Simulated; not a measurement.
# La2IrBr6, revPBE: a self-consistent calculation at fixed positions

Program: an electronic-structure code (development build), plane waves with its own PAW datasets. The cell is a known structure type with other elements put in, at an estimated volume. It was generated, and needn't be a real material.

## Input

Lengths are in Å, energies in eV and positions fractional. Keys for the starting density, mixing and convergence are left out.

```yaml
crystal:
  lattice:
    - [0.0, 5.077381, 5.077381]
    - [5.077381, 0.0, 5.077381]
    - [5.077381, 5.077381, 0.0]
  atoms:
    - { symbol: La, position: [0.25, 0.25, 0.25] }
    - { symbol: La, position: [0.75, 0.75, 0.75] }
    - { symbol: Ir, position: [0.0, 0.0, 0.0] }
    - { symbol: Br, position: [0.756, 0.244, 0.244] }
    - { symbol: Br, position: [0.244, 0.756, 0.244] }
    - { symbol: Br, position: [0.244, 0.756, 0.756] }
    - { symbol: Br, position: [0.756, 0.244, 0.756] }
    - { symbol: Br, position: [0.244, 0.244, 0.756] }
    - { symbol: Br, position: [0.756, 0.756, 0.244] }
kpoints:
  mp_grid: { grid: [3, 3, 3], shift: [0.0, 0.0, 0.0] }
magnetization:
  spin_polarized: false
scf:
  occupations: { method: fermi_dirac }
  lower_state_search: "off"
hamiltonian:
  pseudopotentials: { kind: paw }
  xc: revpbe
basis:
  ecutwfc: 420
```

## Result

- Free energy: -41192.0336 eV per cell, -4576.8926 eV per atom (its zero depends on the PAW datasets)
- Energy extrapolated to zero smearing: -41191.8259 eV per cell
- Valence electrons: 81
- k-points at the start of the run: 4
- Spin: not polarised

Electrons near each atom are the smooth valence density's integral over a sphere (radii in Å: La 1.40, Ir 1.40, Br 1.40). The spheres may overlap, only waves up to 11 Å⁻¹ are summed, and the values aren't ionic charges.

| Atom | Electrons |
|---|---|
| La 1 | 8.10 |
| La 2 | 8.10 |
| Ir 3 | 16.18 |
| Br 4 | 6.16 |
| Br 5 | 6.16 |
| Br 6 | 6.16 |
| Br 7 | 6.16 |
| Br 8 | 6.16 |
| Br 9 | 6.16 |

Long-wave Fourier components of the smooth valence density, as its integral over the cell times exp(-iG·r), in electrons:

| h k l | d, Å | Re | Im |
|---|---|---|---|
| 0 1 0 | 5.863 | 15.8 | 0.00 |
| 1 0 0 | 5.863 | 15.8 | 0.00 |
| 1 1 1 | 5.863 | 15.8 | 0.00 |
| 0 0 1 | 5.863 | 15.8 | 0.00 |
| 0 1 1 | 5.077 | 9.93 | 0.00 |
| 1 0 1 | 5.077 | 9.93 | 0.00 |
| 1 1 0 | 5.077 | 9.93 | 0.00 |
| 1 -1 0 | 3.590 | 14.4 | 0.00 |
| 1 2 1 | 3.590 | 14.4 | 0.00 |
| 2 1 1 | 3.590 | 14.4 | 0.00 |
| 0 1 -1 | 3.590 | 14.4 | 0.00 |
| 1 0 -1 | 3.590 | 14.4 | 0.00 |
| 1 1 2 | 3.590 | 14.4 | 0.00 |
| 0 2 1 | 3.062 | 9.97 | 0.00 |

This state isn't known to be the ground state.
